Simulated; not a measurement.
# Ga3LaPd2, PBE: a self-consistent calculation at fixed positions

Program: an electronic-structure code (development build), plane waves with its own PAW datasets. The cell is strained, with displaced atoms. It was generated, and needn't be a real material.

## Input

Lengths are in Å, energies in eV and positions fractional. Keys for the starting density, mixing and convergence are left out.

```yaml
crystal:
  lattice:
    - [5.556542, 0.032189, -0.028628]
    - [-2.750394, 4.78594, 0.009895]
    - [-0.022485, -0.004008, 4.375612]
  atoms:
    - { symbol: Ga, position: [0.519227, 0.038792, 0.508104] }
    - { symbol: Ga, position: [0.530652, 0.502164, 0.512781] }
    - { symbol: Ga, position: [0.996534, 0.510497, 0.506197] }
    - { symbol: La, position: [0.031987, 0.02531, 0.96646] }
    - { symbol: Pd, position: [0.338129, 0.696757, 0.998766] }
    - { symbol: Pd, position: [0.653042, 0.294321, 0.98941] }
kpoints:
  mp_grid: { grid: [4, 4, 4], shift: [0.0, 0.5, 0.5] }
magnetization:
  spin_polarized: false
scf:
  occupations: { method: fermi_dirac }
  lower_state_search: "off"
hamiltonian:
  pseudopotentials: { kind: paw }
  xc: pbe
basis:
  ecutwfc: 420
```

## Result

- Free energy: -31548.9284 eV per cell, -5258.1547 eV per atom (its zero depends on the PAW datasets)
- Energy extrapolated to zero smearing: -31548.9000 eV per cell
- Valence electrons: 86
- k-points at the start of the run: 32
- Spin: not polarised

Electrons near each atom are the smooth valence density's integral over a sphere (radii in Å: Ga 1.40, La 1.40, Pd 1.40). The spheres may overlap, only waves up to 11 Å⁻¹ are summed, and the values aren't ionic charges.

| Atom | Electrons |
|---|---|
| Ga 1 | 12.23 |
| Ga 2 | 12.09 |
| Ga 3 | 12.06 |
| La 4 | 8.18 |
| Pd 5 | 17.27 |
| Pd 6 | 17.46 |

Long-wave Fourier components of the smooth valence density, as its integral over the cell times exp(-iG·r), in electrons:

| h k l | d, Å | Re | Im |
|---|---|---|---|
| 1 0 0 | 4.833 | -20.4 | 1.80 |
| 0 1 0 | 4.802 | -13.4 | -3.16 |
| 1 -1 0 | 4.785 | -23.0 | -4.59 |
| 0 0 1 | 4.375 | 3.34 | 4.28 |
| 1 0 -1 | 3.260 | 0.54 | -4.02 |
| 1 -1 -1 | 3.242 | -2.54 | 3.27 |
| 0 1 -1 | 3.237 | 5.65 | 0.64 |
| 0 1 1 | 3.231 | 7.51 | 0.66 |
| 1 0 1 | 3.228 | -0.71 | -4.91 |
| 1 -1 1 | 3.216 | -0.89 | 3.75 |
| 1 1 0 | 2.788 | 15.9 | 1.71 |
| 2 -1 0 | 2.778 | 16.9 | 2.03 |
| 1 -2 0 | 2.760 | 15.4 | -0.55 |
| 2 0 0 | 2.417 | 17.8 | -5.92 |

This state isn't known to be the ground state.
